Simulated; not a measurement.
# Sr2Ni2O4, PBE: a self-consistent calculation at fixed positions

Program: an electronic-structure code (development build), plane waves with its own PAW datasets. The cell is strained, with displaced atoms. It was generated, and needn't be a real material.

## Input

Lengths are in Å, energies in eV and positions fractional. Keys for the starting density, mixing and convergence are left out.

```yaml
crystal:
  lattice:
    - [3.574234, -0.038673, -0.02712]
    - [1.875467, -8.238886, 0.004691]
    - [0.029649, 0.008734, -3.623045]
  atoms:
    - { symbol: Sr, position: [0.324906, 0.340455, 0.800538] }
    - { symbol: Sr, position: [0.616756, 0.678791, 0.272936] }
    - { symbol: Ni, position: [0.002313, 0.899, 0.72768] }
    - { symbol: Ni, position: [0.980616, 0.114185, 0.251615] }
    - { symbol: O, position: [0.968225, 0.119877, 0.710619] }
    - { symbol: O, position: [0.018788, 0.875178, 0.260832] }
    - { symbol: O, position: [0.166328, 0.655279, 0.788016] }
    - { symbol: O, position: [0.773057, 0.383909, 0.215242] }
kpoints:
  mp_grid: { grid: [5, 3, 5], shift: [0.5, 0.5, 0.0] }
magnetization:
  spin_polarized: false
scf:
  occupations: { method: fermi_dirac }
  lower_state_search: "off"
hamiltonian:
  pseudopotentials: { kind: paw }
  xc: pbe
basis:
  ecutwfc: 420
```

## Result

- Free energy: -21040.0775 eV per cell, -2630.0097 eV per atom (its zero depends on the PAW datasets)
- Energy extrapolated to zero smearing: -21040.0139 eV per cell
- Valence electrons: 80
- k-points at the start of the run: 38
- Spin: not polarised

Electrons near each atom are the smooth valence density's integral over a sphere (radii in Å: Sr 1.40, Ni 1.38, O 0.95). The spheres may overlap, only waves up to 11 Å⁻¹ are summed, and the values aren't ionic charges.

| Atom | Electrons |
|---|---|
| Sr 1 | 8.23 |
| Sr 2 | 8.28 |
| Ni 3 | 18.77 |
| Ni 4 | 18.52 |
| O 5 | 5.83 |
| O 6 | 5.79 |
| O 7 | 5.64 |
| O 8 | 5.63 |

Long-wave Fourier components of the smooth valence density, as its integral over the cell times exp(-iG·r), in electrons:

| h k l | d, Å | Re | Im |
|---|---|---|---|
| 0 1 0 | 8.218 | 18.9 | 0.50 |
| 0 2 0 | 4.109 | -1.14 | 0.60 |
| 0 0 1 | 3.623 | -0.50 | -0.58 |
| 1 1 0 | 3.507 | 32.1 | 0.49 |
| 1 0 0 | 3.476 | 34.7 | 1.35 |
| 0 1 -1 | 3.321 | 4.47 | -3.41 |
| 0 1 1 | 3.309 | -14.0 | -1.26 |
| 1 2 0 | 3.023 | 9.75 | 0.98 |
| 1 -1 0 | 2.964 | 25.8 | 1.64 |
| 0 3 0 | 2.739 | -2.07 | -2.93 |
| 0 2 -1 | 2.724 | 14.6 | -0.47 |
| 0 2 1 | 2.711 | -16.6 | 1.97 |
| 1 1 1 | 2.538 | -25.0 | -0.31 |
| 1 0 1 | 2.529 | 10.7 | 0.81 |

This state isn't known to be the ground state.
